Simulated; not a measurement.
# CdK4P2, PBE: a self-consistent calculation at fixed positions

Program: an electronic-structure code (development build), plane waves with its own PAW datasets. The cell is a known structure type with other elements put in, at an estimated volume, with no exact symmetry. It was generated, and needn't be a real material.

## Input

Lengths are in Å, energies in eV and positions fractional. Keys for the starting density, mixing and convergence are left out.

```yaml
crystal:
  lattice:
    - [2.99900491, 5.57749364, -0.08890844]
    - [-3.23361725, 5.71294648, -0.00762635]
    - [-3.28410721, 1.86121942, 10.55475788]
  atoms:
    - { symbol: Cd, position: [0.021895, 0.036688, 0.014316] }
    - { symbol: K, position: [0.378299, 0.220319, 0.178827] }
    - { symbol: K, position: [0.624555, 0.796469, 0.831558] }
    - { symbol: P, position: [0.101064, 0.772519, 0.259118] }
    - { symbol: P, position: [0.891923, 0.233241, 0.721989] }
    - { symbol: K, position: [0.20133, 0.592336, 0.641825] }
    - { symbol: K, position: [0.790599, 0.393735, 0.399975] }
kpoints:
  mp_grid: { grid: [4, 4, 2], shift: [0.0, 0.5, 0.5] }
magnetization:
  spin_polarized: false
scf:
  occupations: { method: fermi_dirac, width: 0.0254 }
  lower_state_search: "off"
hamiltonian:
  pseudopotentials: { kind: paw }
  xc: pbe
basis:
  ecutwfc: 420
```

## Result

- Free energy: -15917.5575 eV per cell, -2273.9368 eV per atom (its zero depends on the PAW datasets)
- Energy extrapolated to zero smearing: -15917.5575 eV per cell
- Valence electrons: 66
- k-points at the start of the run: 16
- Spin: not polarised

Electrons near each atom are the smooth valence density's integral over a sphere (radii in Å: Cd 1.40, K 1.40, P 1.39). The spheres may overlap, only waves up to 11 Å⁻¹ are summed, and the values aren't ionic charges.

| Atom | Electrons |
|---|---|
| Cd 1 | 18.59 |
| K 2 | 7.79 |
| K 3 | 7.79 |
| P 4 | 4.08 |
| P 5 | 4.03 |
| K 6 | 7.79 |
| K 7 | 7.79 |

Long-wave Fourier components of the smooth valence density, as its integral over the cell times exp(-iG·r), in electrons:

| h k l | d, Å | Re | Im |
|---|---|---|---|
| 0 0 1 | 10.526 | 13.7 | -0.43 |
| 1 1 0 | 5.570 | 14.8 | -5.25 |
| 0 1 1 | 5.483 | 16.3 | -4.52 |
| 1 1 1 | 5.282 | 8.90 | -6.65 |
| 0 0 2 | 5.263 | 1.77 | -3.72 |
| 1 0 0 | 5.254 | 17.1 | -2.03 |
| 0 1 0 | 5.215 | 9.68 | -4.61 |
| 1 0 -1 | 5.120 | 13.2 | -2.76 |
| 1 1 -1 | 4.629 | 4.25 | -2.80 |
| 0 1 2 | 4.573 | 7.54 | -6.89 |
| 1 0 1 | 4.370 | 4.94 | -4.13 |
| 1 1 2 | 4.170 | 31.9 | -12.7 |
| 1 0 -2 | 4.148 | 34.6 | 5.40 |
| 0 1 -1 | 4.141 | 34.2 | 0.16 |

This state isn't known to be the ground state.
